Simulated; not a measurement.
# Pb3Co4Pt6, r2SCAN: a self-consistent calculation at fixed positions

Program: an electronic-structure code (development build), plane waves with its own PAW datasets. The cell is a crystal's, with a point defect. It was generated, and needn't be a real material.

## Input

Lengths are in Å, energies in eV and positions fractional. Keys for the starting density, mixing and convergence are left out.

```yaml
crystal:
  lattice:
    - [7.709149, -0.052013, -0.041035]
    - [-0.035918, 5.366229, -0.026095]
    - [-0.030146, -0.027762, 5.693598]
  atoms:
    - { symbol: Pb, position: [0.730998, 0.215222, 0.186108] }
    - { symbol: Pb, position: [0.250958, 0.24918, 0.281199] }
    - { symbol: Pb, position: [0.744161, 0.706993, 0.72366] }
    - { symbol: Co, position: [0.954668, 0.209619, 0.656744] }
    - { symbol: Co, position: [0.53834, 0.244877, 0.67683] }
    - { symbol: Co, position: [0.406892, 0.726753, 0.317386] }
    - { symbol: Co, position: [0.050723, 0.734443, 0.292284] }
    - { symbol: Pt, position: [0.24804, 0.261215, 0.802001] }
    - { symbol: Pt, position: [0.747666, 0.75221, 0.213376] }
    - { symbol: Pt, position: [0.985629, 0.992619, 0.976086] }
    - { symbol: Pt, position: [0.479034, 0.505383, 0.966052] }
    - { symbol: Pt, position: [0.495729, 0.969536, 0.020665] }
    - { symbol: Pt, position: [0.001781, 0.48623, 0.026046] }
kpoints:
  mp_grid: { grid: [3, 4, 3], shift: [0.5, 0.0, 0.5] }
magnetization:
  spin_polarized: false
scf:
  occupations: { method: fermi_dirac }
  lower_state_search: "off"
hamiltonian:
  pseudopotentials: { kind: paw }
  xc: r2scan
basis:
  ecutwfc: 500
```

## Result

- Free energy: -131495.9149 eV per cell, -10115.0704 eV per atom (its zero depends on the PAW datasets)
- Energy extrapolated to zero smearing: -131495.6285 eV per cell
- Valence electrons: 218
- k-points at the start of the run: 19
- Spin: not polarised

Electrons near each atom are the smooth valence density's integral over a sphere (radii in Å: Pb 1.40, Co 1.39, Pt 1.40). The spheres may overlap, only waves up to 11 Å⁻¹ are summed, and the values aren't ionic charges.

| Atom | Electrons |
|---|---|
| Pb 1 | 12.50 |
| Pb 2 | 12.16 |
| Pb 3 | 12.13 |
| Co 4 | 16.83 |
| Co 5 | 16.90 |
| Co 6 | 16.72 |
| Co 7 | 17.36 |
| Pt 8 | 17.36 |
| Pt 9 | 17.45 |
| Pt 10 | 17.49 |
| Pt 11 | 17.57 |
| Pt 12 | 17.55 |
| Pt 13 | 17.61 |

Long-wave Fourier components of the smooth valence density, as its integral over the cell times exp(-iG·r), in electrons:

| h k l | d, Å | Re | Im |
|---|---|---|---|
| 1 0 0 | 7.708 | -0.30 | 5.46 |
| 0 0 1 | 5.693 | 44.2 | -12.0 |
| 0 1 0 | 5.366 | -0.97 | -8.13 |
| 1 0 -1 | 4.603 | 1.32 | 6.07 |
| 1 0 1 | 4.556 | -2.03 | -0.92 |
| 1 -1 0 | 4.432 | 21.6 | 7.12 |
| 1 1 0 | 4.376 | -14.6 | 5.43 |
| 0 1 -1 | 3.924 | -49.1 | 1.64 |
| 0 1 1 | 3.886 | 49.0 | 3.12 |
| 2 0 0 | 3.854 | 38.8 | 8.33 |
| 1 -1 1 | 3.501 | 7.36 | 25.6 |
| 1 -1 -1 | 3.494 | 4.06 | -18.8 |
| 1 1 -1 | 3.494 | -14.8 | 3.86 |
| 1 1 1 | 3.446 | -5.05 | 0.75 |

This state isn't known to be the ground state.
